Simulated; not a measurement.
# Ru3Cr2As3, PBEsol: a self-consistent calculation at fixed positions

Program: an electronic-structure code (development build), plane waves with its own PAW datasets. The cell is a crystal's, with a point defect. It was generated, and needn't be a real material.

## Input

Lengths are in Å, energies in eV and positions fractional. Keys for the starting density, mixing and convergence are left out.

```yaml
crystal:
  lattice:
    - [6.398434, 0.084961, -0.110346]
    - [-3.125639, 5.313179, 0.001025]
    - [-0.064265, -0.036414, 3.652105]
  atoms:
    - { symbol: Ru, position: [0.287081, 0.994496, 0.003882] }
    - { symbol: Ru, position: [0.736443, 0.729633, 0.01554] }
    - { symbol: Ru, position: [0.968972, 0.269342, 0.007621] }
    - { symbol: Cr, position: [0.611122, 0.023725, 0.486749] }
    - { symbol: Cr, position: [0.40456, 0.410674, 0.537409] }
    - { symbol: As, position: [0.008933, 0.001587, 0.475139] }
    - { symbol: As, position: [0.332927, 0.670793, 0.992468] }
    - { symbol: As, position: [0.627941, 0.29546, 0.986586] }
kpoints:
  mp_grid: { grid: [3, 4, 5], shift: [0.0, 0.5, 0.0] }
magnetization:
  spin_polarized: false
scf:
  occupations: { method: fermi_dirac }
  lower_state_search: "off"
hamiltonian:
  pseudopotentials: { kind: paw }
  xc: pbesol
basis:
  ecutwfc: 420
```

## Result

- Free energy: -38584.0016 eV per cell, -4823.0002 eV per atom (its zero depends on the PAW datasets)
- Energy extrapolated to zero smearing: -38583.8143 eV per cell
- Valence electrons: 121
- k-points at the start of the run: 30
- Spin: not polarised

Electrons near each atom are the smooth valence density's integral over a sphere (radii in Å: Ru 1.40, Cr 1.40, As 1.40). The spheres may overlap, only waves up to 11 Å⁻¹ are summed, and the values aren't ionic charges.

| Atom | Electrons |
|---|---|
| Ru 1 | 15.92 |
| Ru 2 | 15.36 |
| Ru 3 | 15.37 |
| Cr 4 | 13.55 |
| Cr 5 | 13.41 |
| As 6 | 14.58 |
| As 7 | 14.77 |
| As 8 | 15.35 |

Long-wave Fourier components of the smooth valence density, as its integral over the cell times exp(-iG·r), in electrons:

| h k l | d, Å | Re | Im |
|---|---|---|---|
| 1 0 0 | 5.555 | -13.0 | 1.29 |
| 1 -1 0 | 5.427 | 7.16 | 5.20 |
| 0 1 0 | 5.354 | 14.9 | -8.99 |
| 0 0 1 | 3.650 | 24.3 | -0.60 |
| 2 -1 0 | 3.197 | 11.7 | 10.9 |
| 1 1 0 | 3.152 | 16.1 | -2.15 |
| 1 0 -1 | 3.108 | -3.17 | 4.30 |
| 1 -2 0 | 3.082 | -0.34 | -17.1 |
| 1 -1 -1 | 3.056 | -18.2 | -5.42 |
| 0 1 -1 | 3.043 | -13.7 | 10.6 |
| 1 -1 1 | 3.002 | -16.5 | -5.56 |
| 1 0 1 | 2.996 | 1.37 | -3.68 |
| 0 1 1 | 2.989 | -9.73 | 1.05 |
| 2 0 0 | 2.777 | 0.46 | 3.17 |

This state isn't known to be the ground state.
